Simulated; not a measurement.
# Hf2Te8, r2SCAN: a self-consistent calculation at fixed positions

Program: an electronic-structure code (development build), plane waves with its own PAW datasets. The cell is a known structure type with other elements put in, at an estimated volume. It was generated, and needn't be a real material.

## Input

Lengths are in Å, energies in eV and positions fractional. Keys for the starting density, mixing and convergence are left out.

```yaml
crystal:
  lattice:
    - [6.727647, 0.0, 0.0]
    - [0.0, 7.844137, 0.0]
    - [-2.151784, 0.0, 6.231554]
  atoms:
    - { symbol: Hf, position: [0.5, 0.33737, 0.25] }
    - { symbol: Hf, position: [0.5, 0.66263, 0.75] }
    - { symbol: Te, position: [0.2742, 0.6063, 0.0029] }
    - { symbol: Te, position: [0.7258, 0.6063, 0.4971] }
    - { symbol: Te, position: [0.7258, 0.3937, 0.9971] }
    - { symbol: Te, position: [0.2742, 0.3937, 0.5029] }
    - { symbol: Te, position: [0.2443, 0.1375, 0.0233] }
    - { symbol: Te, position: [0.7557, 0.1375, 0.4767] }
    - { symbol: Te, position: [0.7557, 0.8625, 0.9767] }
    - { symbol: Te, position: [0.2443, 0.8625, 0.5233] }
kpoints:
  mp_grid: { grid: [3, 3, 3], shift: [0.5, 0.0, 0.0] }
magnetization:
  spin_polarized: false
scf:
  occupations: { method: methfessel_paxton, width: 0.242 }
  lower_state_search: "off"
hamiltonian:
  pseudopotentials: { kind: paw }
  xc: r2scan
basis:
  ecutwfc: 500
```

## Result

- Free energy: -87422.4773 eV per cell, -8742.2477 eV per atom (its zero depends on the PAW datasets)
- Energy extrapolated to zero smearing: -87422.4811 eV per cell
- Valence electrons: 180
- k-points at the start of the run: 10
- Spin: not polarised

Electrons near each atom are the smooth valence density's integral over a sphere (radii in Å: Hf 1.40, Te 1.40). The spheres may overlap, only waves up to 11 Å⁻¹ are summed, and the values aren't ionic charges.

| Atom | Electrons |
|---|---|
| Hf 1 | 24.63 |
| Hf 2 | 24.63 |
| Te 3 | 14.14 |
| Te 4 | 14.14 |
| Te 5 | 14.14 |
| Te 6 | 14.14 |
| Te 7 | 14.15 |
| Te 8 | 14.15 |
| Te 9 | 14.15 |
| Te 10 | 14.15 |

Long-wave Fourier components of the smooth valence density, as its integral over the cell times exp(-iG·r), in electrons:

| h k l | d, Å | Re | Im |
|---|---|---|---|
| 0 1 0 | 7.844 | -33.1 | 0.00 |
| 1 0 0 | 6.359 | -53.2 | 0.00 |
| 1 1 0 | 4.940 | 30.2 | 0.00 |
| 1 -1 0 | 4.940 | 30.2 | 0.00 |
| 0 1 1 | 4.879 | -42.4 | 0.00 |
| 0 1 -1 | 4.879 | 42.4 | 0.00 |
| 1 1 -1 | 4.461 | -42.9 | 0.00 |
| 1 -1 -1 | 4.461 | 42.9 | 0.00 |
| 0 2 0 | 3.922 | -15.0 | 0.00 |
| 1 1 1 | 3.467 | 26.2 | 0.00 |
| 1 -1 1 | 3.467 | -26.2 | 0.00 |
| 1 2 0 | 3.338 | 15.5 | 0.00 |
| 1 -2 0 | 3.338 | 15.5 | 0.00 |
| 0 2 1 | 3.319 | 26.4 | 0.00 |

This state isn't known to be the ground state.
